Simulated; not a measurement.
# Sb2Ni2Sm, PBE: a self-consistent calculation at fixed positions

Program: an electronic-structure code (development build), plane waves with its own PAW datasets. The cell is strained, with displaced atoms. It was generated, and needn't be a real material.

## Input

Lengths are in Å, energies in eV and positions fractional. Keys for the starting density, mixing and convergence are left out.

```yaml
crystal:
  lattice:
    - [0.097003, 4.256802, -0.041284]
    - [4.255847, 0.097003, -0.037326]
    - [2.219385, 2.224416, -4.897657]
  atoms:
    - { symbol: Sb, position: [0.384136, 0.379284, 0.244247] }
    - { symbol: Sb, position: [0.624273, 0.624749, 0.748646] }
    - { symbol: Ni, position: [0.755985, 0.267961, 0.497286] }
    - { symbol: Ni, position: [0.248911, 0.753966, 0.494962] }
    - { symbol: Sm, position: [0.991089, 0.998697, 0.008277] }
kpoints:
  mp_grid: { grid: [5, 5, 4], shift: [0.5, 0.0, 0.5] }
magnetization:
  spin_polarized: true
scf:
  occupations: { method: gaussian, width: 0.2325 }
hamiltonian:
  pseudopotentials: { kind: paw }
  xc: pbe
basis:
  ecutwfc: 420
```

## Result

- Free energy: -32894.2433 eV per cell, -6578.8487 eV per atom (its zero depends on the PAW datasets)
- Energy extrapolated to zero smearing: -32894.1299 eV per cell
- Valence electrons: 82
- k-points at the start of the run: 50
- Spin: collinear
- Total spin moment of the cell: about 5.6 μB

Electrons near each atom are the smooth valence density's integral over a sphere (radii in Å: Sb 1.40, Ni 1.38, Sm 1.40). The spheres may overlap, only waves up to 11 Å⁻¹ are summed, and the values aren't ionic charges. The spin moments are the program's own, from other spheres that don't overlap.

| Atom | Electrons | Spin moment, μB |
|---|---|---|
| Sb 1 | 13.71 | -0.01 |
| Sb 2 | 13.70 | -0.01 |
| Ni 3 | 18.00 | -0.03 |
| Ni 4 | 18.00 | -0.03 |
| Sm 5 | 13.84 | 5.54 |

Long-wave Fourier components of the smooth valence density, as its integral over the cell times exp(-iG·r), in electrons:

| h k l | d, Å | Re | Im |
|---|---|---|---|
| 0 0 1 | 4.857 | -19.5 | -1.42 |
| 1 0 1 | 3.923 | -4.95 | 0.10 |
| 0 1 1 | 3.920 | -2.75 | -0.69 |
| 0 1 0 | 3.871 | -5.83 | 0.38 |
| 1 0 0 | 3.869 | -4.08 | 1.01 |
| 1 1 1 | 3.078 | -0.49 | 1.47 |
| 1 -1 0 | 2.941 | -1.08 | -1.29 |
| 1 1 2 | 2.631 | 32.7 | -1.21 |
| 1 0 2 | 2.600 | 19.5 | -0.13 |
| 0 1 2 | 2.598 | 16.8 | -0.34 |
| 1 1 0 | 2.570 | 33.0 | -1.67 |
| 0 1 -1 | 2.555 | 18.8 | -0.01 |
| 1 0 -1 | 2.553 | 17.2 | 0.30 |
| 1 -1 1 | 2.517 | 31.9 | 1.91 |

This state isn't known to be the ground state. An open f shell has many self-consistent states, and a run often ends in a higher one.
